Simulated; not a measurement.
# Ge2Mn6C2, r2SCAN: a self-consistent calculation at fixed positions

Program: an electronic-structure code (development build), plane waves with its own PAW datasets. The cell matches entry 1534293 of the Crystallography Open Database, at 1.002 times its volume per atom.

## Input

Lengths are in Å, energies in eV and positions fractional. Keys for the starting density, mixing and convergence are left out.

```yaml
crystal:
  lattice:
    - [0.0, 5.383933, 0.0]
    - [5.383933, 0.0, 0.0]
    - [2.691966, 2.691966, -4.036949]
  atoms:
    - { symbol: Ge, position: [0.75, 0.25, 0.5] }
    - { symbol: Ge, position: [0.25, 0.75, 0.5] }
    - { symbol: Mn, position: [0.7, 0.2, 0.0] }
    - { symbol: Mn, position: [0.2, 0.3, 0.0] }
    - { symbol: Mn, position: [0.3, 0.8, 0.0] }
    - { symbol: Mn, position: [0.8, 0.7, 0.0] }
    - { symbol: C, position: [0.0, 0.0, 0.0] }
    - { symbol: C, position: [0.5, 0.5, 0.0] }
    - { symbol: Mn, position: [0.25, 0.25, 0.5] }
    - { symbol: Mn, position: [0.75, 0.75, 0.5] }
kpoints:
  mp_grid: { grid: [4, 4, 5], shift: [0.0, 0.0, 0.5] }
magnetization:
  spin_polarized: false
scf:
  occupations: { method: fermi_dirac }
  lower_state_search: "off"
hamiltonian:
  pseudopotentials: { kind: paw }
  xc: r2scan
basis:
  ecutwfc: 500
```

## Result

- Free energy: -32529.7850 eV per cell, -3252.9785 eV per atom (its zero depends on the PAW datasets)
- Energy extrapolated to zero smearing: -32529.5064 eV per cell
- Valence electrons: 126
- k-points at the start of the run: 27
- Spin: not polarised

Electrons near each atom are the smooth valence density's integral over a sphere (radii in Å: Ge 1.40, Mn 1.40, C 1.06). The spheres may overlap, only waves up to 11 Å⁻¹ are summed, and the values aren't ionic charges.

| Atom | Electrons |
|---|---|
| Ge 1 | 13.13 |
| Ge 2 | 13.13 |
| Mn 3 | 15.11 |
| Mn 4 | 15.10 |
| Mn 5 | 15.11 |
| Mn 6 | 15.10 |
| C 7 | 4.21 |
| C 8 | 4.21 |
| Mn 9 | 14.95 |
| Mn 10 | 14.95 |

Long-wave Fourier components of the smooth valence density, as its integral over the cell times exp(-iG·r), in electrons:

| h k l | d, Å | Re | Im |
|---|---|---|---|
| 0 0 1 | 4.037 | 7.81 | 0.00 |
| 1 -1 0 | 3.807 | 3.02 | 0.00 |
| 1 1 1 | 3.807 | 3.02 | 0.00 |
| 1 1 2 | 2.770 | -0.84 | 0.00 |
| 1 -1 1 | 2.770 | -0.84 | 0.00 |
| 1 1 0 | 2.770 | -0.84 | 0.00 |
| 1 -1 -1 | 2.770 | -0.84 | 0.00 |
| 0 2 1 | 2.692 | 10.3 | 0.00 |
| 2 0 1 | 2.692 | 10.3 | 0.00 |
| 1 2 2 | 2.307 | 19.2 | 0.00 |
| 2 1 2 | 2.307 | -19.2 | 0.00 |
| 1 2 1 | 2.307 | 19.2 | 0.00 |
| 1 -2 0 | 2.307 | -19.2 | 0.00 |
| 1 -2 -1 | 2.307 | -19.2 | 0.00 |

This state isn't known to be the ground state.
